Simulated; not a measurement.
# Y4Ni4, r2SCAN: a self-consistent calculation at fixed positions

Program: an electronic-structure code (development build), plane waves with its own PAW datasets. The cell matches entry 2310247 of the Crystallography Open Database, at 0.960 times its volume per atom.

## Input

Lengths are in Å, energies in eV and positions fractional. Keys for the starting density, mixing and convergence are left out.

```yaml
crystal:
  lattice:
    - [4.05888817, 0.0, 0.0]
    - [-0.00614654, 7.04435138, 0.0]
    - [0.0, 0.0, 5.42730769]
  atoms:
    - { symbol: "Y", position: [0.249, 0.181, 0.132] }
    - { symbol: "Y", position: [0.751, 0.319, 0.632] }
    - { symbol: "Y", position: [0.751, 0.819, 0.868] }
    - { symbol: "Y", position: [0.249, 0.681, 0.368] }
    - { symbol: Ni, position: [0.245, 0.037, 0.622] }
    - { symbol: Ni, position: [0.755, 0.463, 0.122] }
    - { symbol: Ni, position: [0.755, 0.963, 0.378] }
    - { symbol: Ni, position: [0.245, 0.537, 0.878] }
kpoints:
  mp_grid: { grid: [5, 3, 4], shift: [0.5, 0.0, 0.5] }
magnetization:
  spin_polarized: false
scf:
  occupations: { method: fermi_dirac }
  lower_state_search: "off"
hamiltonian:
  pseudopotentials: { kind: paw }
  xc: r2scan
basis:
  ecutwfc: 500
```

## Result

- Free energy: -38823.1705 eV per cell, -4852.8963 eV per atom (its zero depends on the PAW datasets)
- Energy extrapolated to zero smearing: -38823.0782 eV per cell
- Valence electrons: 116
- k-points at the start of the run: 16
- Spin: not polarised

Electrons near each atom are the smooth valence density's integral over a sphere (radii in Å: Y 1.40, Ni 1.38). The spheres may overlap, only waves up to 11 Å⁻¹ are summed, and the values aren't ionic charges.

| Atom | Electrons |
|---|---|
| Y 1 | 8.92 |
| Y 2 | 8.92 |
| Y 3 | 8.92 |
| Y 4 | 8.92 |
| Ni 5 | 17.76 |
| Ni 6 | 17.76 |
| Ni 7 | 17.76 |
| Ni 8 | 17.76 |

Long-wave Fourier components of the smooth valence density, as its integral over the cell times exp(-iG·r), in electrons:

| h k l | d, Å | Re | Im |
|---|---|---|---|
| 0 1 1 | 4.299 | -35.5 | 0.00 |
| 0 1 -1 | 4.299 | -35.5 | 0.00 |
| 1 0 0 | 4.059 | 2.12 | 0.00 |
| 0 2 0 | 3.522 | 36.4 | 0.00 |
| 1 0 1 | 3.250 | 22.5 | 0.00 |
| 1 0 -1 | 3.250 | -22.5 | 0.00 |
| 0 2 1 | 2.954 | 5.39 | 0.00 |
| 0 2 -1 | 2.954 | -5.39 | 0.00 |
| 1 -1 1 | 2.952 | 2.46 | 0.00 |
| 1 -1 -1 | 2.952 | 2.46 | 0.00 |
| 1 1 1 | 2.951 | -4.78 | 0.00 |
| 1 1 -1 | 2.951 | -4.78 | 0.00 |
| 0 0 2 | 2.714 | 0.07 | 0.00 |
| 1 -2 0 | 2.661 | 38.1 | 0.00 |

This state isn't known to be the ground state.
